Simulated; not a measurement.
# WN, r2SCANh: a self-consistent calculation at fixed positions

Program: an electronic-structure code (development build), plane waves with its own PAW datasets. The cell is a known structure type with other elements put in, at an estimated volume. It was generated, and needn't be a real material.

## Input

Lengths are in Å, energies in eV and positions fractional. Keys for the starting density, mixing and convergence are left out.

```yaml
crystal:
  lattice:
    - [0.0, 2.166798, 2.166798]
    - [2.166798, 0.0, 2.166798]
    - [2.166798, 2.166798, 0.0]
  atoms:
    - { symbol: W, position: [0.0, 0.0, 0.0], spin: 1.0 }
    - { symbol: "N", position: [0.5, 0.5, 0.5] }
kpoints:
  mp_grid: { grid: [4, 4, 4], shift: [0, 0, 0] }
magnetization:
  spin_polarized: true
scf:
  occupations: { method: fermi_dirac }
hamiltonian:
  pseudopotentials: { kind: paw }
  xc: r2scanh
basis:
  ecutwfc: 500
```

## Result

The hybrid ran on the mesh above. Its free energy and density were then corrected to a 7×7×7 mesh, by adding the change that an r2SCAN run showed between the two meshes.

- Free energy: -10779.5982 eV per cell, -5389.7991 eV per atom (its zero depends on the PAW datasets)
- Valence electrons: 19
- k-points at the start of the run: 8
- Spin: collinear
- Total spin moment of the cell: about 0.1 μB

Electrons near each atom are the smooth valence density's integral over a sphere (radii in Å: W 1.40, N 1.02). The spheres may overlap, only waves up to 11 Å⁻¹ are summed, and the values aren't ionic charges. The spin moments are the program's own, from other spheres that don't overlap.

| Atom | Electrons | Spin moment, μB |
|---|---|---|
| W 1 | 12.83 | 0.04 |
| N 2 | 5.20 | 0.07 |

Long-wave Fourier components of the smooth valence density, as its integral over the cell times exp(-iG·r), in electrons:

| h k l | d, Å | Re | Im |
|---|---|---|---|
| 0 0 1 | 2.502 | 2.94 | 0.00 |
| 0 1 0 | 2.502 | 2.94 | 0.00 |
| 1 0 0 | 2.502 | 2.94 | 0.00 |
| 1 1 1 | 2.502 | 2.94 | 0.00 |
| 0 1 1 | 2.167 | 6.92 | 0.00 |
| 1 0 1 | 2.167 | 6.92 | 0.00 |
| 1 1 0 | 2.167 | 6.92 | 0.00 |
| 0 1 -1 | 1.532 | 3.08 | 0.00 |
| 1 0 -1 | 1.532 | 3.08 | 0.00 |
| 1 1 2 | 1.532 | 3.08 | 0.00 |
| 1 2 1 | 1.532 | 3.08 | 0.00 |
| 1 -1 0 | 1.532 | 3.08 | 0.00 |
| 2 1 1 | 1.532 | 3.08 | 0.00 |
| 0 1 2 | 1.307 | 0.37 | 0.00 |

This state isn't known to be the ground state.
